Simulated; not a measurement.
# HgC4O6, r2SCAN: a self-consistent calculation at fixed positions

Program: an electronic-structure code (development build), plane waves with its own PAW datasets. The cell is a slab in vacuum. It was generated, and needn't be a real material.

## Input

Lengths are in Å, energies in eV and positions fractional. Keys for the starting density, mixing and convergence are left out.

```yaml
crystal:
  lattice:
    - [5.99621, 0.0, 0.0]
    - [-1.16679, -5.452623, 0.0]
    - [0.0, 0.0, 11.760857]
  atoms:
    - { symbol: Hg, position: [0.900643, 0.900215, 0.094637] }
    - { symbol: C, position: [0.628665, 0.958684, 0.164463] }
    - { symbol: C, position: [0.173901, 0.845049, 0.018748] }
    - { symbol: O, position: [0.504291, 0.763988, 0.225046] }
    - { symbol: O, position: [0.932224, 0.65755, 0.300269] }
    - { symbol: C, position: [0.570475, 0.14665, 0.155519] }
    - { symbol: C, position: [0.230624, 0.644285, 0.025027] }
    - { symbol: O, position: [0.388433, 0.189535, 0.204233] }
    - { symbol: O, position: [0.033536, 0.244587, 0.325005] }
    - { symbol: O, position: [0.673492, 0.351423, 0.098404] }
    - { symbol: O, position: [0.126565, 0.447209, 0.082234] }
kpoints:
  mp_grid: { grid: [3, 4, 1], shift: [0.5, 0.0, 0.0] }
magnetization:
  spin_polarized: false
scf:
  occupations: { method: cold, width: 0.1467 }
  lower_state_search: "off"
hamiltonian:
  pseudopotentials: { kind: paw }
  xc: r2scan
basis:
  ecutwfc: 500
```

## Result

- Free energy: -18214.1603 eV per cell, -1655.8328 eV per atom (its zero depends on the PAW datasets)
- Energy extrapolated to zero smearing: -18214.1581 eV per cell
- Valence electrons: 72
- k-points at the start of the run: 7
- Spin: not polarised

Electrons near each atom are the smooth valence density's integral over a sphere (radii in Å: Hg 1.40, C 1.06, O 0.95). The spheres may overlap, only waves up to 11 Å⁻¹ are summed, and the values aren't ionic charges.

| Atom | Electrons |
|---|---|
| Hg 1 | 18.93 |
| C 2 | 5.11 |
| C 3 | 4.31 |
| O 4 | 5.57 |
| O 5 | 5.08 |
| C 6 | 5.76 |
| C 7 | 4.76 |
| O 8 | 5.72 |
| O 9 | 5.05 |
| O 10 | 5.67 |
| O 11 | 5.63 |

Long-wave Fourier components of the smooth valence density, as its integral over the cell times exp(-iG·r), in electrons:

| h k l | d, Å | Re | Im |
|---|---|---|---|
| 0 0 1 | 11.761 | 35.4 | -46.9 |
| 0 0 2 | 5.880 | -2.81 | -30.9 |
| 1 0 0 | 5.864 | 12.7 | 6.22 |
| 0 1 0 | 5.453 | 9.86 | 6.77 |
| 1 0 1 | 5.247 | 12.3 | -0.52 |
| 1 0 -1 | 5.247 | -0.69 | 7.49 |
| 0 1 1 | 4.947 | 9.41 | 0.63 |
| 0 1 -1 | 4.947 | 6.63 | 14.2 |
| 1 -1 0 | 4.489 | 5.05 | 0.08 |
| 1 -1 1 | 4.194 | 3.79 | -5.72 |
| 1 -1 -1 | 4.194 | 2.57 | 2.32 |
| 1 0 2 | 4.152 | 19.6 | -0.34 |
| 1 0 -2 | 4.152 | 1.96 | -3.72 |
| 0 1 2 | 3.998 | 2.73 | -6.15 |

This state isn't known to be the ground state.
